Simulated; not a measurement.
# GaK, a composed functional: a self-consistent calculation at fixed positions

Program: an electronic-structure code (development build), plane waves with its own PAW datasets. The cell is a known structure type with other elements put in, then strained and with its atoms displaced. It was generated, and needn't be a real material.

## Input

Lengths are in Å, energies in eV and positions fractional. Keys for the starting density, mixing and convergence are left out.

```yaml
crystal:
  lattice:
    - [-0.034922, 3.190733, 3.217534]
    - [3.121464, 0.018251, 3.164362]
    - [3.173831, 3.189928, -0.034116]
  atoms:
    - { symbol: Ga, position: [0.987551, 0.958478, 0.048259] }
    - { symbol: K, position: [0.307023, 0.140418, 0.240443] }
kpoints:
  mp_grid: { grid: [5, 5, 5], shift: [0.0, 0.0, 0.5] }
magnetization:
  spin_polarized: false
scf:
  occupations: { method: fermi_dirac, width: 0.1404 }
  lower_state_search: "off"
hamiltonian:
  pseudopotentials: { kind: paw }
  xc: { exchange: pbe, correlation: pbe }
basis:
  ecutwfc: 420
```

## Result

- Free energy: -5318.2854 eV per cell, -2659.1427 eV per atom (its zero depends on the PAW datasets)
- Energy extrapolated to zero smearing: -5318.2517 eV per cell
- Valence electrons: 22
- k-points at the start of the run: 63
- Spin: not polarised

Electrons near each atom are the smooth valence density's integral over a sphere (radii in Å: Ga 1.40, K 1.40). The spheres may overlap, only waves up to 11 Å⁻¹ are summed, and the values aren't ionic charges.

| Atom | Electrons |
|---|---|
| Ga 1 | 11.80 |
| K 2 | 8.04 |

Long-wave Fourier components of the smooth valence density, as its integral over the cell times exp(-iG·r), in electrons:

| h k l | d, Å | Re | Im |
|---|---|---|---|
| 1 0 0 | 3.711 | 7.96 | -4.67 |
| 0 0 1 | 3.710 | 9.89 | -8.83 |
| 1 1 1 | 3.658 | 7.76 | 5.69 |
| 0 1 0 | 3.630 | 13.2 | -1.89 |
| 1 1 0 | 3.207 | 3.78 | 1.38 |
| 1 0 1 | 3.181 | 4.01 | -0.53 |
| 0 1 1 | 3.164 | 5.38 | -3.97 |
| 1 0 -1 | 2.284 | 10.5 | 1.33 |
| 2 1 1 | 2.265 | 11.2 | 0.98 |
| 0 1 -1 | 2.252 | 9.34 | 6.19 |
| 1 1 2 | 2.250 | 10.6 | -0.42 |
| 1 -1 0 | 2.237 | 9.20 | -4.49 |
| 1 2 1 | 2.222 | 8.85 | 5.34 |
| 2 1 0 | 1.947 | 6.31 | 5.56 |

This state isn't known to be the ground state.
